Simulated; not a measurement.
# Se8La4Cu4, PBE: a self-consistent calculation at fixed positions

Program: an electronic-structure code (development build), plane waves with its own PAW datasets. The cell is disordered. It was generated, and needn't be a real material.

## Input

Lengths are in Å, energies in eV and positions fractional. Keys for the starting density, mixing and convergence are left out.

```yaml
crystal:
  lattice:
    - [7.151453, -0.682027, -0.590613]
    - [-0.594044, 7.486882, 1.141261]
    - [0.568669, 0.322942, 7.4235]
  atoms:
    - { symbol: Se, position: [0.130358, 0.675651, 0.376816] }
    - { symbol: Se, position: [0.052608, 0.984641, 0.376776] }
    - { symbol: Se, position: [0.91165, 0.496774, 0.644453] }
    - { symbol: Se, position: [0.073994, 0.170499, 0.04892] }
    - { symbol: La, position: [0.706571, 0.108549, 0.82572] }
    - { symbol: La, position: [0.314091, 0.337824, 0.435864] }
    - { symbol: La, position: [0.752054, 0.72312, 0.18749] }
    - { symbol: La, position: [0.761338, 0.236557, 0.312842] }
    - { symbol: Se, position: [0.381871, 0.061578, 0.15782] }
    - { symbol: Se, position: [0.276327, 0.570894, 0.73122] }
    - { symbol: Se, position: [0.748013, 0.840008, 0.566067] }
    - { symbol: Se, position: [0.406799, 0.884159, 0.499465] }
    - { symbol: Cu, position: [0.01136, 0.509237, 0.992096] }
    - { symbol: Cu, position: [0.257499, 0.047185, 0.807326] }
    - { symbol: Cu, position: [0.627809, 0.558611, 0.831357] }
    - { symbol: Cu, position: [0.32839, 0.735203, 0.067866] }
kpoints:
  mp_grid: { grid: [3, 3, 3], shift: [0.5, 0.0, 0.5] }
magnetization:
  spin_polarized: false
scf:
  occupations: { method: fermi_dirac }
  lower_state_search: "off"
hamiltonian:
  pseudopotentials: { kind: paw }
  xc: pbe
basis:
  ecutwfc: 420
```

## Result

- Free energy: -95254.9281 eV per cell, -5953.4330 eV per atom (its zero depends on the PAW datasets)
- Energy extrapolated to zero smearing: -95254.7506 eV per cell
- Valence electrons: 248
- k-points at the start of the run: 14
- Spin: not polarised

Electrons near each atom are the smooth valence density's integral over a sphere (radii in Å: Se 1.40, La 1.40, Cu 1.40). The spheres may overlap, only waves up to 11 Å⁻¹ are summed, and the values aren't ionic charges.

| Atom | Electrons |
|---|---|
| Se 1 | 15.16 |
| Se 2 | 15.20 |
| Se 3 | 15.02 |
| Se 4 | 15.08 |
| La 5 | 8.20 |
| La 6 | 8.20 |
| La 7 | 8.20 |
| La 8 | 8.24 |
| Se 9 | 15.06 |
| Se 10 | 14.97 |
| Se 11 | 15.07 |
| Se 12 | 15.00 |
| Cu 13 | 18.29 |
| Cu 14 | 18.19 |
| Cu 15 | 18.23 |
| Cu 16 | 18.22 |

Long-wave Fourier components of the smooth valence density, as the integral over the cell of the density times exp(-iG·r), in electrons:

| h k l | d, Å | Re | Im |
|---|---|---|---|
| 0 1 0 | 7.335 | 1.91 | 31.3 |
| 0 0 1 | 7.319 | 7.35 | 8.70 |
| 1 0 0 | 7.084 | 15.0 | -36.4 |
| 0 1 1 | 5.749 | -15.3 | -48.0 |
| 1 -1 0 | 5.642 | -24.0 | -7.29 |
| 1 0 1 | 5.155 | -13.9 | -26.2 |
| 1 0 -1 | 5.028 | 13.7 | -1.95 |
| 1 -1 -1 | 4.765 | -3.26 | -7.45 |
| 0 1 -1 | 4.754 | -13.6 | 12.2 |
| 1 1 0 | 4.682 | -14.3 | -35.6 |
| 1 -1 1 | 4.222 | -7.83 | 9.60 |
| 1 1 1 | 4.214 | 11.3 | -41.6 |
| 1 1 -1 | 3.721 | -12.9 | -18.9 |
| 0 2 0 | 3.668 | 36.3 | -39.4 |

This state isn't known to be the ground state.
